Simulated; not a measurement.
# Tb2O4, PBE +U: a self-consistent calculation at fixed positions

Program: an electronic-structure code (development build), plane waves with its own PAW datasets. The cell is a known structure type with other elements put in, at an estimated volume. It was generated, and needn't be a real material.

## Input

Lengths are in Å, energies in eV and positions fractional. Keys for the starting density, mixing and convergence are left out.

```yaml
crystal:
  lattice:
    - [2.54754552, 2.54754552, 0.0]
    - [-2.54754552, 2.54754552, 0.0]
    - [0.0, 0.0, 5.09509104]
  atoms:
    - { symbol: Tb, position: [0.0, 0.0, 0.0], spin: 7.0 }
    - { symbol: Tb, position: [0.5, 0.5, 0.5], spin: -7.0 }
    - { symbol: O, position: [0.5, 0.0, 0.25] }
    - { symbol: O, position: [0.0, 0.5, 0.75] }
    - { symbol: O, position: [0.5, 0.0, 0.75] }
    - { symbol: O, position: [0.0, 0.5, 0.25] }
kpoints:
  mp_grid: { grid: [5, 5, 4], shift: [0.0, 0.0, 0.5] }
magnetization:
  spin_polarized: true
scf:
  occupations: { method: fermi_dirac }
hamiltonian:
  pseudopotentials: { kind: paw }
  xc: pbe
  hubbard:
    projectors: all-electron-ortho-atomic
    sites: [{ species: Tb, l: f, u_eff: 5.81 }]
basis:
  ecutwfc: 420
```

## Result

- Free energy: -22161.4044 eV per cell, -3693.5674 eV per atom (its zero depends on the PAW datasets)
- Energy extrapolated to zero smearing: -22161.3947 eV per cell
- Valence electrons: 62
- k-points at the start of the run: 12
- Spin: collinear
- Total spin moment of the cell: about 0.0 μB

Electrons near each atom are the smooth valence density's integral over a sphere (radii in Å: Tb 1.40, O 0.95). The spheres may overlap, only waves up to 11 Å⁻¹ are summed, and the values aren't ionic charges. The spin moments are the program's own, from other spheres that don't overlap.

| Atom | Electrons | Spin moment, μB |
|---|---|---|
| Tb 1 | 17.10 | 6.44 |
| Tb 2 | 17.10 | -6.44 |
| O 3 | 5.80 | 0.00 |
| O 4 | 5.80 | 0.00 |
| O 5 | 5.80 | 0.00 |
| O 6 | 5.80 | 0.00 |

Long-wave Fourier components of the smooth valence density, as its integral over the cell times exp(-iG·r), in electrons:

| h k l | d, Å | Re | Im |
|---|---|---|---|
| 0 1 1 | 2.942 | 22.4 | 0.00 |
| 0 1 -1 | 2.942 | 22.4 | 0.00 |
| 1 0 1 | 2.942 | 22.4 | 0.00 |
| 1 0 -1 | 2.942 | 22.4 | 0.00 |
| 0 0 2 | 2.547 | 3.53 | 0.00 |
| 1 1 0 | 2.547 | 3.54 | 0.00 |
| 1 -1 0 | 2.547 | 3.54 | 0.00 |
| 0 2 0 | 1.801 | 23.1 | 0.00 |
| 1 1 2 | 1.801 | 23.1 | 0.00 |
| 1 1 -2 | 1.801 | 23.1 | 0.00 |
| 1 -1 2 | 1.801 | 23.1 | 0.00 |
| 1 -1 -2 | 1.801 | 23.1 | 0.00 |
| 2 0 0 | 1.801 | 23.1 | 0.00 |
| 0 1 3 | 1.536 | 9.36 | 0.00 |

This state isn't known to be the ground state. An open f shell has many self-consistent states, and a run often ends in a higher one.
